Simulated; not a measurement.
# GeBaP2O8, PBEsol: a self-consistent calculation at fixed positions

Program: an electronic-structure code (development build), plane waves with its own PAW datasets. The cell is a known structure type with other elements put in, at an estimated volume. It was generated, and needn't be a real material.

## Input

Lengths are in Å, energies in eV and positions fractional. Keys for the starting density, mixing and convergence are left out.

```yaml
crystal:
  lattice:
    - [3.942668, 2.541304, 0.0]
    - [3.942668, -2.541304, 0.0]
    - [0.522419, 0.0, -7.352867]
  atoms:
    - { symbol: Ge, position: [0.0, 0.0, 0.0] }
    - { symbol: Ba, position: [0.0, 0.0, 0.5] }
    - { symbol: P, position: [0.3665, 0.3665, 0.794] }
    - { symbol: P, position: [0.6335, 0.6335, 0.206] }
    - { symbol: O, position: [0.232, 0.232, 0.9533] }
    - { symbol: O, position: [0.768, 0.768, 0.0467] }
    - { symbol: O, position: [0.3095, 0.3095, 0.6023] }
    - { symbol: O, position: [0.6905, 0.6905, 0.3977] }
    - { symbol: O, position: [0.7283, 0.2341, 0.8132] }
    - { symbol: O, position: [0.7659, 0.2717, 0.1868] }
    - { symbol: O, position: [0.2717, 0.7659, 0.1868] }
    - { symbol: O, position: [0.2341, 0.7283, 0.8132] }
kpoints:
  mp_grid: { grid: [4, 4, 3], shift: [0.0, 0.0, 0.5] }
magnetization:
  spin_polarized: false
scf:
  occupations: { method: fermi_dirac }
  lower_state_search: "off"
hamiltonian:
  pseudopotentials: { kind: paw }
  xc: pbesol
basis:
  ecutwfc: 420
```

## Result

- Free energy: -16091.4157 eV per cell, -1340.9513 eV per atom (its zero depends on the PAW datasets)
- Energy extrapolated to zero smearing: -16091.4157 eV per cell
- Valence electrons: 82
- k-points at the start of the run: 17
- Spin: not polarised

Electrons near each atom are the smooth valence density's integral over a sphere (radii in Å: Ge 1.40, Ba 1.40, P 1.39, O 0.95). The spheres may overlap, only waves up to 11 Å⁻¹ are summed, and the values aren't ionic charges.

| Atom | Electrons |
|---|---|
| Ge 1 | 14.54 |
| Ba 2 | 7.41 |
| P 3 | 9.79 |
| P 4 | 9.79 |
| O 5 | 5.96 |
| O 6 | 5.96 |
| O 7 | 5.88 |
| O 8 | 5.88 |
| O 9 | 5.93 |
| O 10 | 5.93 |
| O 11 | 5.93 |
| O 12 | 5.93 |

Long-wave Fourier components of the smooth valence density, as its integral over the cell times exp(-iG·r), in electrons:

| h k l | d, Å | Re | Im |
|---|---|---|---|
| 0 0 1 | 7.353 | 17.5 | 0.00 |
| 1 0 0 | 4.269 | 10.0 | 0.00 |
| 0 1 0 | 4.269 | 10.0 | 0.00 |
| 1 1 0 | 3.933 | 17.6 | 0.00 |
| 1 0 1 | 3.755 | 20.5 | 0.00 |
| 0 1 1 | 3.755 | 20.5 | 0.00 |
| 0 0 2 | 3.676 | 8.57 | 0.00 |
| 1 0 -1 | 3.632 | -2.83 | 0.00 |
| 0 1 -1 | 3.632 | -2.83 | 0.00 |
| 1 1 1 | 3.575 | -2.08 | 0.00 |
| 1 1 -1 | 3.370 | 20.6 | 0.00 |
| 0 1 2 | 2.840 | 11.9 | 0.00 |
| 1 0 2 | 2.840 | 11.9 | 0.00 |
| 1 1 2 | 2.786 | -5.58 | 0.00 |

This state isn't known to be the ground state.
